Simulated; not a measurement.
# Bi6Cl2O8, PBE: a self-consistent calculation at fixed positions

Program: an electronic-structure code (development build), plane waves with its own PAW datasets. The cell is a slab in vacuum. It was generated, and needn't be a real material.

## Input

Lengths are in Å, energies in eV and positions fractional. Keys for the starting density, mixing and convergence are left out.

```yaml
crystal:
  lattice:
    - [5.69494, 0.0, 0.0]
    - [0.129679, 5.693732, 0.0]
    - [0.0, 0.0, 26.40077936]
  atoms:
    - { symbol: Bi, position: [0.12289, 0.8681, 0.62365827] }
    - { symbol: Bi, position: [0.682391, 0.381685, 0.60769896] }
    - { symbol: Bi, position: [0.624331, 0.817655, 0.51387878] }
    - { symbol: Bi, position: [0.082247, 0.394602, 0.36585413] }
    - { symbol: Bi, position: [0.761792, 0.885108, 0.35903506] }
    - { symbol: Bi, position: [0.1401, 0.341916, 0.51392827] }
    - { symbol: Cl, position: [0.628771, 0.293216, 0.43861527] }
    - { symbol: Cl, position: [0.156701, 0.89104, 0.43983014] }
    - { symbol: O, position: [0.414201, 0.094399, 0.54439974] }
    - { symbol: O, position: [0.955775, 0.128277, 0.3294991] }
    - { symbol: O, position: [0.397813, 0.115405, 0.67050091] }
    - { symbol: O, position: [0.348332, 0.575537, 0.5410361] }
    - { symbol: O, position: [0.99896, 0.188142, 0.57384391] }
    - { symbol: O, position: [0.974805, 0.565145, 0.66550654] }
    - { symbol: O, position: [0.856798, 0.021187, 0.66236081] }
    - { symbol: O, position: [0.895532, 0.671184, 0.56578444] }
kpoints:
  mp_grid: { grid: [3, 3, 1], shift: [0.0, 0.0, 0.0] }
magnetization:
  spin_polarized: false
scf:
  occupations: { method: fermi_dirac }
hamiltonian:
  pseudopotentials: { kind: paw }
  xc: pbe
basis:
  ecutwfc: 420
efield:
  axis: 3
  dipole_correction: true
```

## Result

- Free energy: -81064.5738 eV per cell, -5066.5359 eV per atom (its zero depends on the PAW datasets)
- Energy extrapolated to zero smearing: -81064.3632 eV per cell
- Valence electrons: 152
- k-points at the start of the run: 5
- Spin: not polarised

Electrons near each atom are the smooth valence density's integral over a sphere (radii in Å: Bi 1.40, Cl 1.28, O 0.95). The spheres may overlap, only waves up to 11 Å⁻¹ are summed, and the values aren't ionic charges.

| Atom | Electrons |
|---|---|
| Bi 1 | 12.76 |
| Bi 2 | 12.49 |
| Bi 3 | 12.73 |
| Bi 4 | 12.86 |
| Bi 5 | 12.84 |
| Bi 6 | 13.09 |
| Cl 7 | 6.14 |
| Cl 8 | 6.15 |
| O 9 | 5.61 |
| O 10 | 5.77 |
| O 11 | 5.24 |
| O 12 | 5.71 |
| O 13 | 5.70 |
| O 14 | 5.37 |
| O 15 | 5.45 |
| O 16 | 5.61 |

Long-wave Fourier components of the smooth valence density, as its integral over the cell times exp(-iG·r), in electrons:

| h k l | d, Å | Re | Im |
|---|---|---|---|
| 0 0 1 | 26.401 | -118 | 13.1 |
| 0 0 2 | 13.200 | 42.5 | -21.2 |
| 0 0 3 | 8.800 | 19.1 | 23.0 |
| 0 0 4 | 6.600 | -31.3 | -21.7 |
| 0 1 0 | 5.694 | 7.79 | -6.97 |
| 1 0 0 | 5.694 | 25.4 | 6.55 |
| 0 1 1 | 5.566 | -4.99 | 4.04 |
| 0 1 -1 | 5.566 | -0.43 | 4.93 |
| 1 0 1 | 5.566 | -10.5 | -6.60 |
| 1 0 -1 | 5.566 | -18.6 | 1.60 |
| 0 0 5 | 5.280 | 3.96 | 19.9 |
| 0 1 2 | 5.228 | -4.56 | 2.10 |
| 0 1 -2 | 5.228 | -9.58 | -1.14 |
| 1 0 2 | 5.228 | -12.8 | -2.68 |

This state isn't known to be the ground state.
